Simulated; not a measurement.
# K2Al2Si2O8F, a composed functional: a self-consistent calculation at fixed positions

Program: an electronic-structure code (development build), plane waves with its own PAW datasets. The cell is a crystal's, with a point defect. It was generated, and needn't be a real material.

## Input

Lengths are in Å, energies in eV and positions fractional. Keys for the starting density, mixing and convergence are left out.

```yaml
crystal:
  lattice:
    - [5.319777, 0.029473, -0.019136]
    - [-2.634365, 4.514974, 0.010585]
    - [-0.032233, 0.001978, 8.846272]
  atoms:
    - { symbol: K, position: [0.002629, 0.00046, 0.243628] }
    - { symbol: K, position: [0.001231, 0.004626, 0.741534] }
    - { symbol: Al, position: [0.342128, 0.657094, 0.051721] }
    - { symbol: Al, position: [0.661108, 0.323981, 0.544615] }
    - { symbol: Si, position: [0.334575, 0.671749, 0.428544] }
    - { symbol: Si, position: [0.673584, 0.343682, 0.92556] }
    - { symbol: O, position: [0.392526, 0.99252, 0.485835] }
    - { symbol: O, position: [0.399268, 0.384135, 0.991315] }
    - { symbol: O, position: [0.010856, 0.398071, 0.490865] }
    - { symbol: O, position: [0.61719, 0.008918, 0.987814] }
    - { symbol: O, position: [0.608338, 0.623929, 0.490965] }
    - { symbol: O, position: [0.991215, 0.611125, 0.992062] }
    - { symbol: O, position: [0.341084, 0.668246, 0.250971] }
    - { symbol: O, position: [0.666311, 0.331536, 0.749975] }
    - { symbol: F, position: [0.625193, 0.299841, 0.29576] }
kpoints:
  mp_grid: { grid: [4, 4, 2], shift: [0.5, 0.0, 0.0] }
magnetization:
  spin_polarized: false
scf:
  occupations: { method: fermi_dirac, width: 0.0231 }
  lower_state_search: "off"
hamiltonian:
  pseudopotentials: { kind: paw }
  xc:
    exchange: { pbe: { weight: 1.0, kappa: 0.893, mu: 0.2283 } }
    correlation: pbe
basis:
  ecutwfc: 420
```

## Result

- Free energy: -10808.7924 eV per cell, -720.5862 eV per atom (its zero depends on the PAW datasets)
- Energy extrapolated to zero smearing: -10808.7736 eV per cell
- Valence electrons: 87
- k-points at the start of the run: 16
- Spin: not polarised

Electrons near each atom are the smooth valence density's integral over a sphere (radii in Å: K 1.40, Al 1.40, Si 1.40, O 0.95, F 0.96). The spheres may overlap, only waves up to 11 Å⁻¹ are summed, and the values aren't ionic charges.

| Atom | Electrons |
|---|---|
| K 1 | 7.82 |
| K 2 | 7.82 |
| Al 3 | 4.30 |
| Al 4 | 4.38 |
| Si 5 | 6.99 |
| Si 6 | 6.84 |
| O 7 | 5.90 |
| O 8 | 5.89 |
| O 9 | 5.83 |
| O 10 | 5.82 |
| O 11 | 5.82 |
| O 12 | 5.82 |
| O 13 | 5.93 |
| O 14 | 5.93 |
| F 15 | 6.59 |

Long-wave Fourier components of the smooth valence density, as its integral over the cell times exp(-iG·r), in electrons:

| h k l | d, Å | Re | Im |
|---|---|---|---|
| 0 0 1 | 8.846 | -2.09 | -6.87 |
| 1 0 0 | 4.610 | -6.16 | 5.01 |
| 1 -1 0 | 4.565 | -3.90 | -5.42 |
| 0 1 0 | 4.529 | -2.87 | -5.92 |
| 0 0 2 | 4.423 | 7.16 | 8.14 |
| 1 0 -1 | 4.098 | 8.16 | -3.67 |
| 1 0 1 | 4.078 | -5.64 | 5.32 |
| 1 -1 -1 | 4.067 | -4.17 | -3.65 |
| 1 -1 1 | 4.046 | 6.62 | 1.51 |
| 0 1 1 | 4.032 | 5.85 | 1.29 |
| 0 1 -1 | 4.031 | -5.20 | -2.27 |
| 1 0 -2 | 3.201 | -6.32 | 1.65 |
| 1 -1 -2 | 3.187 | -12.6 | 8.14 |
| 1 0 2 | 3.182 | -10.6 | -7.70 |

This state isn't known to be the ground state.
